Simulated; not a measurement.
# Zn2CaSb2, PBE: a self-consistent calculation at fixed positions

Program: an electronic-structure code (development build), plane waves with its own PAW datasets. The cell is strained, with displaced atoms. It was generated, and needn't be a real material.

## Input

Lengths are in Å, energies in eV and positions fractional. Keys for the starting density, mixing and convergence are left out.

```yaml
crystal:
  lattice:
    - [4.516612, 0.009288, 0.00257]
    - [-2.250262, 3.929143, 0.012865]
    - [0.00432, 0.027461, 7.657115]
  atoms:
    - { symbol: Zn, position: [0.336056, 0.687355, 0.641455] }
    - { symbol: Zn, position: [0.648062, 0.320117, 0.360274] }
    - { symbol: Ca, position: [0.981725, 0.957089, 0.001761] }
    - { symbol: Sb, position: [0.342654, 0.659035, 0.260619] }
    - { symbol: Sb, position: [0.696374, 0.371176, 0.74673] }
kpoints:
  mp_grid: { grid: [5, 5, 3], shift: [0.0, 0.0, 0.0] }
magnetization:
  spin_polarized: false
scf:
  occupations: { method: fermi_dirac, width: 0.079 }
  lower_state_search: "off"
hamiltonian:
  pseudopotentials: { kind: paw }
  xc: pbe
basis:
  ecutwfc: 420
```

## Result

- Free energy: -21425.9546 eV per cell, -4285.1909 eV per atom (its zero depends on the PAW datasets)
- Energy extrapolated to zero smearing: -21425.9508 eV per cell
- Valence electrons: 64
- k-points at the start of the run: 38
- Spin: not polarised

Electrons near each atom are the smooth valence density's integral over a sphere (radii in Å: Zn 1.40, Ca 1.40, Sb 1.40). The spheres may overlap, only waves up to 11 Å⁻¹ are summed, and the values aren't ionic charges.

| Atom | Electrons |
|---|---|
| Zn 1 | 11.09 |
| Zn 2 | 11.09 |
| Ca 3 | 8.39 |
| Sb 4 | 13.21 |
| Sb 5 | 13.21 |

Long-wave Fourier components of the smooth valence density, as its integral over the cell times exp(-iG·r), in electrons:

| h k l | d, Å | Re | Im |
|---|---|---|---|
| 0 0 1 | 7.657 | -6.59 | 0.01 |
| 0 1 0 | 3.934 | -14.6 | 3.28 |
| 1 0 0 | 3.924 | -13.4 | 1.45 |
| 1 -1 0 | 3.910 | -12.8 | -1.53 |
| 0 0 2 | 3.829 | -18.2 | 0.87 |
| 0 1 1 | 3.509 | 14.0 | -0.07 |
| 1 0 1 | 3.499 | 6.84 | 4.03 |
| 0 1 -1 | 3.489 | 8.31 | 2.54 |
| 1 -1 -1 | 3.486 | 6.39 | 0.59 |
| 1 0 -1 | 3.486 | 19.1 | -1.31 |
| 1 -1 1 | 3.479 | 18.7 | -2.35 |
| 0 1 2 | 2.753 | 29.6 | -0.57 |
| 1 0 2 | 2.747 | 2.30 | -1.40 |
| 1 -1 -2 | 2.739 | 1.89 | -1.52 |

This state isn't known to be the ground state.
